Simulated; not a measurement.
# Ba4Ge2CuGaN2, a composed functional: a self-consistent calculation at fixed positions

Program: an electronic-structure code (development build), plane waves with its own PAW datasets. The cell is a crystal's, with a point defect. It was generated, and needn't be a real material.

## Input

Lengths are in Å, energies in eV and positions fractional. Keys for the starting density, mixing and convergence are left out.

```yaml
crystal:
  lattice:
    - [7.001756, 0.021783, 0.00057]
    - [0.012651, 4.076065, 0.051864]
    - [-2.908914, 0.099524, 8.639649]
  atoms:
    - { symbol: Ba, position: [0.79786, 0.250121, 0.039874] }
    - { symbol: Ba, position: [0.206936, 0.753176, 0.964426] }
    - { symbol: Ba, position: [0.811827, 0.25189, 0.618998] }
    - { symbol: Ba, position: [0.185571, 0.745124, 0.379989] }
    - { symbol: Ge, position: [0.343423, 0.252104, 0.705665] }
    - { symbol: Ge, position: [0.658028, 0.746295, 0.297185] }
    - { symbol: Cu, position: [0.459963, 0.248568, 0.249226] }
    - { symbol: Ga, position: [0.533278, 0.747292, 0.751896] }
    - { symbol: "N", position: [0.179834, 0.248088, 0.173939] }
    - { symbol: "N", position: [0.815886, 0.75649, 0.826583] }
kpoints:
  mp_grid: { grid: [3, 5, 2], shift: [0.0, 0.5, 0.5] }
magnetization:
  spin_polarized: false
scf:
  occupations: { method: cold, width: 0.0566 }
  lower_state_search: "off"
hamiltonian:
  pseudopotentials: { kind: paw }
  xc: { exchange: r2scan, correlation: pbesol }
basis:
  ecutwfc: 500
```

## Result

- Free energy: -43724.0670 eV per cell, -4372.4067 eV per atom (its zero depends on the PAW datasets)
- Energy extrapolated to zero smearing: -43724.0665 eV per cell
- Valence electrons: 110
- k-points at the start of the run: 15
- Spin: not polarised

Electrons near each atom are the smooth valence density's integral over a sphere (radii in Å: Ba 1.40, Ge 1.40, Cu 1.40, Ga 1.40, N 1.02). The spheres may overlap, only waves up to 11 Å⁻¹ are summed, and the values aren't ionic charges.

| Atom | Electrons |
|---|---|
| Ba 1 | 7.44 |
| Ba 2 | 7.43 |
| Ba 3 | 7.41 |
| Ba 4 | 7.41 |
| Ge 5 | 13.12 |
| Ge 6 | 12.97 |
| Cu 7 | 18.87 |
| Ga 8 | 12.54 |
| N 9 | 4.81 |
| N 10 | 4.85 |

Long-wave Fourier components of the smooth valence density, as its integral over the cell times exp(-iG·r), in electrons:

| h k l | d, Å | Re | Im |
|---|---|---|---|
| 0 0 1 | 8.638 | 1.33 | -6.16 |
| 1 0 0 | 6.635 | -28.9 | -1.91 |
| 1 0 -1 | 6.327 | 5.67 | -5.55 |
| 1 0 1 | 4.600 | 5.70 | 4.96 |
| 0 0 2 | 4.319 | -40.8 | 0.14 |
| 1 0 -2 | 4.301 | 39.9 | 2.34 |
| 0 1 0 | 4.075 | -0.35 | -5.89 |
| 0 1 1 | 3.722 | -7.41 | -0.07 |
| 0 1 -1 | 3.650 | 8.36 | -0.02 |
| 1 1 0 | 3.494 | -14.0 | 5.27 |
| 2 0 -1 | 3.493 | 13.4 | 4.95 |
| 1 -1 0 | 3.451 | 14.6 | -5.38 |
| 1 -1 -1 | 3.434 | 8.53 | 1.40 |
| 1 1 -1 | 3.418 | -7.73 | -2.14 |

This state isn't known to be the ground state.
